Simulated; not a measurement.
# Cd2Pd2, LDA: a self-consistent calculation at fixed positions

Program: an electronic-structure code (development build), plane waves with its own PAW datasets. The cell is strained, with displaced atoms. It was generated, and needn't be a real material.

## Input

Lengths are in Å, energies in eV and positions fractional. Keys for the starting density, mixing and convergence are left out.

```yaml
crystal:
  lattice:
    - [5.98658, -0.03649, 0.076668]
    - [-0.018245, 3.086362, 0.00389]
    - [0.045974, 0.004666, 3.546751]
  atoms:
    - { symbol: Cd, position: [0.980024, 0.937404, 0.03535] }
    - { symbol: Cd, position: [0.523045, 0.028198, 0.052916] }
    - { symbol: Pd, position: [0.227129, 0.45772, 0.54427], spin: 1, spin_axis: [1.0, 0.0, 0.0] }
    - { symbol: Pd, position: [0.762755, 0.3968, 0.431997], spin: 1, spin_axis: [1.0, 0.0, 0.0] }
kpoints:
  mp_grid: { grid: [3, 6, 5], shift: [0.0, 0.0, 0.0] }
magnetization:
  noncollinear: true
  spin_orbit: false
  spin_spiral: { q: [-0.279, 0.444, -0.395] }
scf:
  occupations: { method: methfessel_paxton, width: 0.0304 }
hamiltonian:
  pseudopotentials: { kind: paw }
  xc: lda
basis:
  ecutwfc: 420
```

## Result

- Free energy: -29925.0691 eV per cell, -7481.2673 eV per atom (its zero depends on the PAW datasets)
- Energy extrapolated to zero smearing: -29925.0690 eV per cell
- Valence electrons: 76
- k-points at the start of the run: 46
- Spin: spinor wavefunctions, with every site's spin moment under 0.01 μB

Electrons near each atom are the smooth valence density's integral over a sphere (radii in Å: Cd 1.40, Pd 1.40). The spheres may overlap, only waves up to 11 Å⁻¹ are summed, and the values aren't ionic charges.

| Atom | Electrons |
|---|---|
| Cd 1 | 19.18 |
| Cd 2 | 19.08 |
| Pd 3 | 17.27 |
| Pd 4 | 17.69 |

Long-wave Fourier components of the smooth valence density, as its integral over the cell times exp(-iG·r), in electrons:

| h k l | d, Å | Re | Im |
|---|---|---|---|
| 1 0 0 | 5.985 | 3.63 | 4.91 |
| 0 0 1 | 3.546 | 4.03 | -9.99 |
| 0 1 0 | 3.086 | 5.15 | -7.52 |
| 1 0 1 | 3.086 | 7.18 | 5.59 |
| 1 0 -1 | 3.017 | -11.1 | 2.54 |
| 2 0 0 | 2.992 | 3.22 | -1.95 |
| 1 -1 0 | 2.756 | -6.36 | -1.08 |
| 1 1 0 | 2.730 | 0.52 | 11.0 |
| 0 1 1 | 2.331 | 33.6 | 4.41 |
| 0 1 -1 | 2.325 | 36.2 | 14.6 |
| 2 0 1 | 2.317 | 37.3 | -3.51 |
| 2 0 -1 | 2.258 | 34.6 | 5.09 |
| 1 -1 1 | 2.186 | -1.53 | -1.48 |
| 1 1 1 | 2.178 | -4.25 | 5.43 |

This state isn't known to be the ground state.
